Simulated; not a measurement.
# Hg2B8K2, r2SCAN with spin-orbit coupling: a self-consistent calculation at fixed positions

Program: an electronic-structure code (development build), plane waves with its own PAW datasets. The cell is a known structure type with other elements put in, then strained and with its atoms displaced. It was generated, and needn't be a real material.

## Input

Lengths are in Å, energies in eV and positions fractional. Keys for the starting density, mixing and convergence are left out.

```yaml
crystal:
  lattice:
    - [-0.004363, 5.353461, 0.006489]
    - [5.352792, -0.004363, 0.00421]
    - [2.669533, 2.667334, -5.960228]
  atoms:
    - { symbol: Hg, position: [0.373315, 0.114292, 0.753795] }
    - { symbol: Hg, position: [0.626891, 0.854399, 0.258489] }
    - { symbol: B, position: [0.692333, 0.362552, 0.583677] }
    - { symbol: B, position: [0.879534, 0.714343, 0.063945] }
    - { symbol: B, position: [0.217218, 0.020221, 0.583112] }
    - { symbol: B, position: [0.565608, 0.216337, 0.081425] }
    - { symbol: B, position: [0.297083, 0.63274, 0.407642] }
    - { symbol: B, position: [0.136344, 0.302706, 0.920103] }
    - { symbol: B, position: [0.783221, 0.939207, 0.433653] }
    - { symbol: B, position: [0.484882, 0.792136, 0.896946] }
    - { symbol: K, position: [0.865195, 0.6181, 0.749007] }
    - { symbol: K, position: [0.141536, 0.402519, 0.235104] }
kpoints:
  mp_grid: { grid: [4, 4, 3], shift: [0.0, 0.0, 0.5] }
magnetization:
  noncollinear: true
  spin_orbit: true
scf:
  occupations: { method: fermi_dirac }
hamiltonian:
  pseudopotentials: { kind: paw_fr }
  xc: r2scan
basis:
  ecutwfc: 500
```

## Result

- Free energy: -31902.4147 eV per cell, -2658.5346 eV per atom (its zero depends on the PAW datasets)
- Energy extrapolated to zero smearing: -31902.3226 eV per cell
- Valence electrons: 82
- k-points at the start of the run: 26
- Spin: spinor wavefunctions, with every site's spin moment under 0.01 μB

Electrons near each atom are the smooth valence density's integral over a sphere (radii in Å: Hg 1.40, B 1.15, K 1.40). The spheres may overlap, only waves up to 11 Å⁻¹ are summed, and the values aren't ionic charges.

| Atom | Electrons |
|---|---|
| Hg 1 | 19.83 |
| Hg 2 | 19.79 |
| B 3 | 2.83 |
| B 4 | 2.66 |
| B 5 | 2.65 |
| B 6 | 2.53 |
| B 7 | 2.91 |
| B 8 | 2.58 |
| B 9 | 2.65 |
| B 10 | 2.78 |
| K 11 | 8.40 |
| K 12 | 8.28 |

Long-wave Fourier components of the smooth valence density, as its integral over the cell times exp(-iG·r), in electrons:

| h k l | d, Å | Re | Im |
|---|---|---|---|
| 0 0 1 | 5.966 | 0.11 | 0.67 |
| 1 0 0 | 4.889 | -15.4 | 0.32 |
| 0 1 0 | 4.887 | 12.4 | 3.47 |
| 0 1 1 | 4.881 | 14.3 | 1.40 |
| 1 0 1 | 4.880 | 14.6 | -1.05 |
| 1 -1 0 | 3.788 | 0.85 | -0.13 |
| 1 1 1 | 3.782 | 1.16 | -0.23 |
| 1 -1 -1 | 3.199 | -36.4 | 1.66 |
| 1 1 0 | 3.198 | -36.3 | -1.32 |
| 1 -1 1 | 3.197 | 36.6 | -2.32 |
| 1 0 -1 | 3.196 | -11.4 | -0.83 |
| 0 1 -1 | 3.195 | -15.0 | -3.84 |
| 1 1 2 | 3.190 | 36.5 | 0.53 |
| 0 1 2 | 3.190 | -13.1 | -0.45 |

This state isn't known to be the ground state.
